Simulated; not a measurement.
# Al4Zn2Se8, PBEsol: a self-consistent calculation at fixed positions

Program: an electronic-structure code (development build), plane waves with its own PAW datasets. The cell is a known structure type with other elements put in, at an estimated volume. It was generated, and needn't be a real material.

## Input

Lengths are in Å, energies in eV and positions fractional. Keys for the starting density, mixing and convergence are left out.

```yaml
crystal:
  lattice:
    - [0.0, 5.272934, 5.272934]
    - [5.272934, 0.0, 5.272934]
    - [5.272934, 5.272934, 0.0]
  atoms:
    - { symbol: Al, position: [0.0, 0.0, 0.0] }
    - { symbol: Al, position: [0.5, 0.0, 0.0] }
    - { symbol: Al, position: [0.0, 0.0, 0.5] }
    - { symbol: Al, position: [0.0, 0.5, 0.0] }
    - { symbol: Zn, position: [0.375, 0.375, 0.375] }
    - { symbol: Zn, position: [0.625, 0.625, 0.625] }
    - { symbol: Se, position: [0.235, 0.235, 0.235] }
    - { symbol: Se, position: [0.205, 0.765, 0.765] }
    - { symbol: Se, position: [0.235, 0.235, 0.795] }
    - { symbol: Se, position: [0.765, 0.205, 0.765] }
    - { symbol: Se, position: [0.795, 0.235, 0.235] }
    - { symbol: Se, position: [0.765, 0.765, 0.765] }
    - { symbol: Se, position: [0.235, 0.795, 0.235] }
    - { symbol: Se, position: [0.765, 0.765, 0.205] }
kpoints:
  mp_grid: { grid: [3, 3, 3], shift: [0.0, 0.0, 0.0] }
magnetization:
  spin_polarized: false
scf:
  occupations: { method: cold, width: 0.0198 }
  lower_state_search: "off"
hamiltonian:
  pseudopotentials: { kind: paw }
  xc: pbesol
basis:
  ecutwfc: 420
```

## Result

- Free energy: -52064.0795 eV per cell, -3718.8628 eV per atom (its zero depends on the PAW datasets)
- Energy extrapolated to zero smearing: -52064.0795 eV per cell
- Valence electrons: 164
- k-points at the start of the run: 4
- Spin: not polarised

Electrons near each atom are the smooth valence density's integral over a sphere (radii in Å: Al 1.40, Zn 1.40, Se 1.40). The spheres may overlap, only waves up to 11 Å⁻¹ are summed, and the values aren't ionic charges.

| Atom | Electrons |
|---|---|
| Al 1 | 2.36 |
| Al 2 | 2.36 |
| Al 3 | 2.36 |
| Al 4 | 2.36 |
| Zn 5 | 11.10 |
| Zn 6 | 11.10 |
| Se 7 | 15.23 |
| Se 8 | 15.23 |
| Se 9 | 15.23 |
| Se 10 | 15.23 |
| Se 11 | 15.23 |
| Se 12 | 15.23 |
| Se 13 | 15.23 |
| Se 14 | 15.23 |

Long-wave Fourier components of the smooth valence density, as its integral over the cell times exp(-iG·r), in electrons:

| h k l | d, Å | Re | Im |
|---|---|---|---|
| 0 0 1 | 6.089 | 4.87 | 0.00 |
| 0 1 0 | 6.089 | 4.87 | 0.00 |
| 1 0 0 | 6.089 | 4.87 | 0.00 |
| 1 1 1 | 6.089 | -4.87 | 0.00 |
| 0 1 -1 | 3.728 | 22.0 | 0.00 |
| 1 0 -1 | 3.728 | 22.0 | 0.00 |
| 1 1 2 | 3.728 | -22.0 | 0.00 |
| 1 2 1 | 3.728 | -22.0 | 0.00 |
| 1 -1 0 | 3.728 | 22.0 | 0.00 |
| 2 1 1 | 3.728 | -22.0 | 0.00 |
| 0 1 2 | 3.180 | 8.95 | 0.00 |
| 0 2 1 | 3.180 | 8.95 | 0.00 |
| 1 0 2 | 3.180 | 8.95 | 0.00 |
| 1 1 -1 | 3.180 | -8.95 | 0.00 |

This state isn't known to be the ground state.
